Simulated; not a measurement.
# Bi2Se2, r2SCAN: a self-consistent calculation at fixed positions

Program: an electronic-structure code (development build), plane waves with its own PAW datasets. The cell is a known structure type with other elements put in, at an estimated volume. It was generated, and needn't be a real material.

## Input

Lengths are in Å, energies in eV and positions fractional. Keys for the starting density, mixing and convergence are left out.

```yaml
crystal:
  lattice:
    - [4.521229, 0.0, 0.0]
    - [-2.260615, 3.9155, 0.0]
    - [0.0, 0.0, 7.381169]
  atoms:
    - { symbol: Bi, position: [0.33333, 0.66667, 0.0] }
    - { symbol: Bi, position: [0.66666, 0.33333, 0.5] }
    - { symbol: Se, position: [0.33333, 0.66667, 0.385] }
    - { symbol: Se, position: [0.66666, 0.33333, 0.885] }
kpoints:
  mp_grid: { grid: [5, 5, 3], shift: [0.0, 0.0, 0.0] }
magnetization:
  spin_polarized: false
scf:
  occupations: { method: gaussian, width: 0.0103 }
  lower_state_search: "off"
hamiltonian:
  pseudopotentials: { kind: paw }
  xc: r2scan
basis:
  ecutwfc: 500
```

## Result

- Free energy: -35776.8547 eV per cell, -8944.2137 eV per atom (its zero depends on the PAW datasets)
- Energy extrapolated to zero smearing: -35776.8543 eV per cell
- Valence electrons: 62
- k-points at the start of the run: 10
- Spin: not polarised

Electrons near each atom are the smooth valence density's integral over a sphere (radii in Å: Bi 1.40, Se 1.40). The spheres may overlap, only waves up to 11 Å⁻¹ are summed, and the values aren't ionic charges.

| Atom | Electrons |
|---|---|
| Bi 1 | 12.79 |
| Bi 2 | 12.79 |
| Se 3 | 15.05 |
| Se 4 | 15.05 |

Long-wave Fourier components of the smooth valence density, as the integral over the cell of the density times exp(-iG·r), in electrons:

| h k l | d, Å | Re | Im |
|---|---|---|---|
| 1 0 0 | 3.916 | -22.5 | 0.00 |
| 1 -1 0 | 3.916 | -22.5 | 0.00 |
| 0 1 0 | 3.916 | -22.5 | 0.00 |
| 0 0 2 | 3.691 | 22.0 | 24.3 |
| 1 0 1 | 3.459 | -13.5 | -0.20 |
| 1 0 -1 | 3.459 | 13.5 | -0.20 |
| 0 1 1 | 3.459 | 13.5 | 0.20 |
| 0 1 -1 | 3.459 | -13.5 | 0.20 |
| 1 -1 1 | 3.459 | 13.5 | 0.20 |
| 1 -1 -1 | 3.459 | -13.5 | 0.20 |
| 1 0 2 | 2.686 | -8.23 | -9.97 |
| 1 0 -2 | 2.686 | -8.23 | 9.97 |
| 0 1 2 | 2.686 | -8.23 | -9.97 |
| 0 1 -2 | 2.686 | -8.23 | 9.97 |

This state isn't known to be the ground state.
